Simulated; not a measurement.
# F5PTiRb2K, PBE +U: a self-consistent calculation at fixed positions

Program: an electronic-structure code (development build), plane waves with its own PAW datasets. The cell is a crystal's, with a point defect. It was generated, and needn't be a real material.

## Input

Lengths are in Å, energies in eV and positions fractional. Keys for the starting density, mixing and convergence are left out.

```yaml
crystal:
  lattice:
    - [0.024519, 4.396188, 4.572778]
    - [4.786846, -0.205328, 4.802625]
    - [4.594675, 4.433863, -0.013156]
  atoms:
    - { symbol: F, position: [0.782642, 0.220757, 0.225122], spin: 0.0 }
    - { symbol: F, position: [0.232899, 0.778347, 0.212082], spin: 0.0 }
    - { symbol: P, position: [0.230783, 0.783983, 0.768596], spin: 0.0 }
    - { symbol: F, position: [0.793124, 0.225245, 0.772993], spin: 0.0 }
    - { symbol: F, position: [0.219492, 0.199368, 0.779607], spin: 0.0 }
    - { symbol: F, position: [0.781199, 0.783198, 0.242537], spin: 0.0 }
    - { symbol: Ti, position: [0.008218, 0.982394, 0.008259], spin: 1.0 }
    - { symbol: Rb, position: [0.256792, 0.260863, 0.240705], spin: 0.0 }
    - { symbol: Rb, position: [0.750215, 0.739816, 0.748779], spin: 0.0 }
    - { symbol: K, position: [0.479068, 0.489757, 0.526527], spin: 0.0 }
kpoints:
  mp_grid: { grid: [4, 3, 4], shift: [0.5, 0.0, 0.0] }
magnetization:
  spin_polarized: true
scf:
  occupations: { method: fermi_dirac }
  lower_state_search: "off"
hamiltonian:
  pseudopotentials: { kind: paw }
  xc: pbe
  hubbard:
    projectors: all-electron-ortho-atomic
    sites: [{ species: Ti, l: d, u_eff: 5.73 }]
total_charge: -1
basis:
  ecutwfc: 420
```

## Result

- Free energy: -15368.5735 eV per cell, -1536.8573 eV per atom (its zero depends on the PAW datasets)
- Energy extrapolated to zero smearing: -15368.5735 eV per cell
- Valence electrons: 80
- k-points at the start of the run: 24
- Spin: collinear, with every site's spin moment under 0.01 μB

Electrons near each atom are the smooth valence density's integral over a sphere (radii in Å: F 0.96, P 1.39, Ti 1.40, Rb 1.40, K 1.40). The spheres may overlap, only waves up to 11 Å⁻¹ are summed, and the values aren't ionic charges.

| Atom | Electrons |
|---|---|
| F 1 | 6.71 |
| F 2 | 6.75 |
| P 3 | 5.03 |
| F 4 | 6.72 |
| F 5 | 6.73 |
| F 6 | 6.72 |
| Ti 7 | 11.61 |
| Rb 8 | 7.48 |
| Rb 9 | 7.49 |
| K 10 | 8.02 |

Eigenvalues of the Hubbard occupation matrices (spin up; spin down):

- Ti 7 3d: 0.08 0.17 0.21 0.24 0.45; 0.08 0.17 0.21 0.24 0.45

Long-wave Fourier components of the smooth valence density, as its integral over the cell times exp(-iG·r), in electrons:

| h k l | d, Å | Re | Im |
|---|---|---|---|
| 0 1 0 | 5.585 | 9.34 | -1.73 |
| 0 0 1 | 5.289 | 8.45 | -1.78 |
| 1 1 1 | 5.260 | 12.2 | -2.92 |
| 1 0 0 | 5.231 | 9.11 | 0.89 |
| 1 1 0 | 4.686 | 14.9 | -0.12 |
| 0 1 1 | 4.673 | 19.5 | -1.19 |
| 1 0 1 | 4.511 | 14.4 | -2.11 |
| 1 2 1 | 3.385 | 16.9 | -0.28 |
| 0 1 -1 | 3.337 | 8.89 | 1.45 |
| 1 -1 0 | 3.303 | 15.4 | 0.36 |
| 1 0 -1 | 3.237 | 14.7 | 0.23 |
| 1 1 2 | 3.191 | 14.8 | -2.47 |
| 2 1 1 | 3.169 | 9.24 | 1.36 |
| 1 2 0 | 2.903 | -0.79 | -4.79 |

This state isn't known to be the ground state.
